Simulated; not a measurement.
# H2Sn2YDy, PBE: a self-consistent calculation at fixed positions

Program: an electronic-structure code (development build), plane waves with its own PAW datasets. The cell is a crystal's, with a point defect. It was generated, and needn't be a real material.

## Input

Lengths are in Å, energies in eV and positions fractional. Keys for the starting density, mixing and convergence are left out.

```yaml
crystal:
  lattice:
    - [4.275799, -0.011427, -0.004462]
    - [-2.147795, 3.705048, -0.009975]
    - [-0.006998, -0.022102, 6.712212]
  atoms:
    - { symbol: H, position: [0.572447, 0.318454, 0.293415] }
    - { symbol: H, position: [0.34043, 0.66457, 0.80946] }
    - { symbol: Sn, position: [0.690733, 0.399664, 0.719928] }
    - { symbol: Sn, position: [0.33391, 0.583823, 0.240235] }
    - { symbol: "Y", position: [0.935592, 0.004696, 0.987006] }
    - { symbol: Dy, position: [0.042066, 0.06859, 0.481385] }
kpoints:
  mp_grid: { grid: [5, 5, 3], shift: [0.0, 0.0, 0.0] }
magnetization:
  spin_polarized: false
scf:
  occupations: { method: fermi_dirac }
  lower_state_search: "off"
hamiltonian:
  pseudopotentials: { kind: paw }
  xc: pbe
basis:
  ecutwfc: 420
```

## Result

- Free energy: -26528.6746 eV per cell, -4421.4458 eV per atom (its zero depends on the PAW datasets)
- Energy extrapolated to zero smearing: -26528.2874 eV per cell
- Valence electrons: 61
- k-points at the start of the run: 38
- Spin: not polarised

Electrons near each atom are the smooth valence density's integral over a sphere (radii in Å: H 0.66, Sn 1.40, Y 1.40, Dy 1.40). The spheres may overlap, only waves up to 11 Å⁻¹ are summed, and the values aren't ionic charges.

| Atom | Electrons |
|---|---|
| H 1 | 0.59 |
| H 2 | 0.53 |
| Sn 3 | 12.49 |
| Sn 4 | 12.69 |
| Y 5 | 9.06 |
| Dy 6 | 18.20 |

Long-wave Fourier components of the smooth valence density, as its integral over the cell times exp(-iG·r), in electrons:

| h k l | d, Å | Re | Im |
|---|---|---|---|
| 0 0 1 | 6.712 | -10.1 | -1.56 |
| 1 -1 0 | 3.711 | 17.4 | 5.50 |
| 0 1 0 | 3.699 | 2.84 | -7.15 |
| 1 0 0 | 3.693 | 10.5 | -0.87 |
| 0 0 2 | 3.356 | 0.71 | 0.63 |
| 1 -1 1 | 3.249 | 8.35 | -0.81 |
| 0 1 -1 | 3.249 | -13.1 | 7.41 |
| 1 -1 -1 | 3.245 | -23.5 | 6.38 |
| 1 0 -1 | 3.243 | 8.10 | 3.02 |
| 0 1 1 | 3.231 | 1.93 | 6.64 |
| 1 0 1 | 3.229 | -22.4 | 3.88 |
| 0 1 -2 | 2.494 | 24.9 | -9.45 |
| 1 -1 2 | 2.491 | 13.6 | 6.47 |
| 1 0 -2 | 2.490 | 18.0 | -5.08 |

This state isn't known to be the ground state.
